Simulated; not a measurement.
# Si16C15, PBE: a self-consistent calculation at fixed positions

Program: an electronic-structure code (development build), plane waves with its own PAW datasets. The cell is a crystal's, with a point defect. It was generated, and needn't be a real material.

## Input

Lengths are in Å, energies in eV and positions fractional. Keys for the starting density, mixing and convergence are left out.

```yaml
crystal:
  lattice:
    - [-4.36860266, 4.36860266, 4.36860266]
    - [4.36860266, -4.36860266, 4.36860266]
    - [4.36860266, 4.36860266, -4.36860266]
  atoms:
    - { symbol: Si, position: [0.0, 0.0, 0.0], spin: 0.25 }
    - { symbol: Si, position: [0.0, 0.25, 0.75], spin: 0.25 }
    - { symbol: Si, position: [0.0, 0.5, 0.5] }
    - { symbol: Si, position: [0.0, 0.75, 0.25] }
    - { symbol: Si, position: [0.25, 0.0, 0.75], spin: 0.25 }
    - { symbol: Si, position: [0.25, 0.25, 0.5] }
    - { symbol: Si, position: [0.25, 0.5, 0.25] }
    - { symbol: Si, position: [0.25, 0.75, 0.0] }
    - { symbol: Si, position: [0.5, 0.0, 0.5] }
    - { symbol: Si, position: [0.5, 0.25, 0.25] }
    - { symbol: Si, position: [0.5, 0.5, 0.0] }
    - { symbol: Si, position: [0.5, 0.75, 0.75] }
    - { symbol: Si, position: [0.75, 0.0, 0.25] }
    - { symbol: Si, position: [0.75, 0.25, 0.0] }
    - { symbol: Si, position: [0.75, 0.5, 0.75] }
    - { symbol: Si, position: [0.75, 0.75, 0.5], spin: 0.25 }
    - { symbol: C, position: [0.25, 0.25, 0.25] }
    - { symbol: C, position: [0.25, 0.5, 0.0] }
    - { symbol: C, position: [0.25, 0.75, 0.75] }
    - { symbol: C, position: [0.25, 0.0, 0.5] }
    - { symbol: C, position: [0.5, 0.25, 0.0] }
    - { symbol: C, position: [0.5, 0.5, 0.75] }
    - { symbol: C, position: [0.5, 0.75, 0.5] }
    - { symbol: C, position: [0.5, 0.0, 0.25] }
    - { symbol: C, position: [0.75, 0.25, 0.75] }
    - { symbol: C, position: [0.75, 0.5, 0.5] }
    - { symbol: C, position: [0.75, 0.75, 0.25] }
    - { symbol: C, position: [0.75, 0.0, 0.0] }
    - { symbol: C, position: [0.0, 0.25, 0.5] }
    - { symbol: C, position: [0.0, 0.5, 0.25] }
    - { symbol: C, position: [0.0, 0.75, 0.0] }
kpoints:
  mp_grid: { grid: [3, 3, 3], shift: [0.5, 0.5, 0.5] }
magnetization:
  spin_polarized: true
scf:
  occupations: { method: gaussian, width: 0.0436 }
hamiltonian:
  pseudopotentials: { kind: paw }
  xc: pbe
basis:
  ecutwfc: 420
total_charge: 3
```

## Result

- Free energy: -13969.1271 eV per cell, -450.6170 eV per atom (its zero depends on the PAW datasets)
- Energy extrapolated to zero smearing: -13969.1224 eV per cell
- Valence electrons: 121
- k-points at the start of the run: 4
- Spin: collinear, with every site's spin moment under 0.01 μB

Electrons near each atom are the smooth valence density's integral over a sphere (radii in Å: Si 1.40, C 1.06). The spheres may overlap, only waves up to 11 Å⁻¹ are summed, and the values aren't ionic charges.

| Atom | Electrons |
|---|---|
| Si 1 | 3.93 |
| Si 2 | 3.93 |
| Si 3 | 4.39 |
| Si 4 | 4.39 |
| Si 5 | 3.93 |
| Si 6 | 4.39 |
| Si 7 | 4.39 |
| Si 8 | 4.39 |
| Si 9 | 4.39 |
| Si 10 | 4.39 |
| Si 11 | 4.39 |
| Si 12 | 4.39 |
| Si 13 | 4.39 |
| Si 14 | 4.39 |
| Si 15 | 4.39 |
| Si 16 | 3.93 |
| C 17 | 4.16 |
| C 18 | 4.16 |
| C 19 | 4.16 |
| C 20 | 4.16 |
| C 21 | 4.16 |
| C 22 | 4.17 |
| C 23 | 4.16 |
| C 24 | 4.17 |
| C 25 | 4.16 |
| C 26 | 4.16 |
| C 27 | 4.16 |
| C 28 | 4.16 |
| C 29 | 4.16 |
| C 30 | 4.17 |
| C 31 | 4.16 |

Long-wave Fourier components of the smooth valence density, as its integral over the cell times exp(-iG·r), in electrons:

| h k l | d, Å | Re | Im |
|---|---|---|---|
| 0 0 1 | 6.178 | 0.00 | -3.69 |
| 0 1 0 | 6.178 | -3.69 | 0.00 |
| 0 1 -1 | 6.178 | 0.00 | 3.69 |
| 1 0 0 | 6.178 | -3.69 | 0.00 |
| 1 0 -1 | 6.178 | 0.00 | 3.69 |
| 1 -1 0 | 6.178 | -3.69 | 0.00 |
| 1 1 -1 | 4.369 | 0.00 | 3.31 |
| 1 -1 1 | 4.369 | 0.00 | -3.31 |
| 1 -1 -1 | 4.369 | 0.00 | 3.31 |
| 0 1 1 | 3.567 | -0.05 | -2.97 |
| 0 1 -2 | 3.567 | 2.97 | -0.05 |
| 1 0 1 | 3.567 | -0.05 | -2.97 |
| 1 0 -2 | 3.567 | 2.97 | -0.05 |
| 1 -2 0 | 3.567 | -2.97 | 0.05 |

This state isn't known to be the ground state.
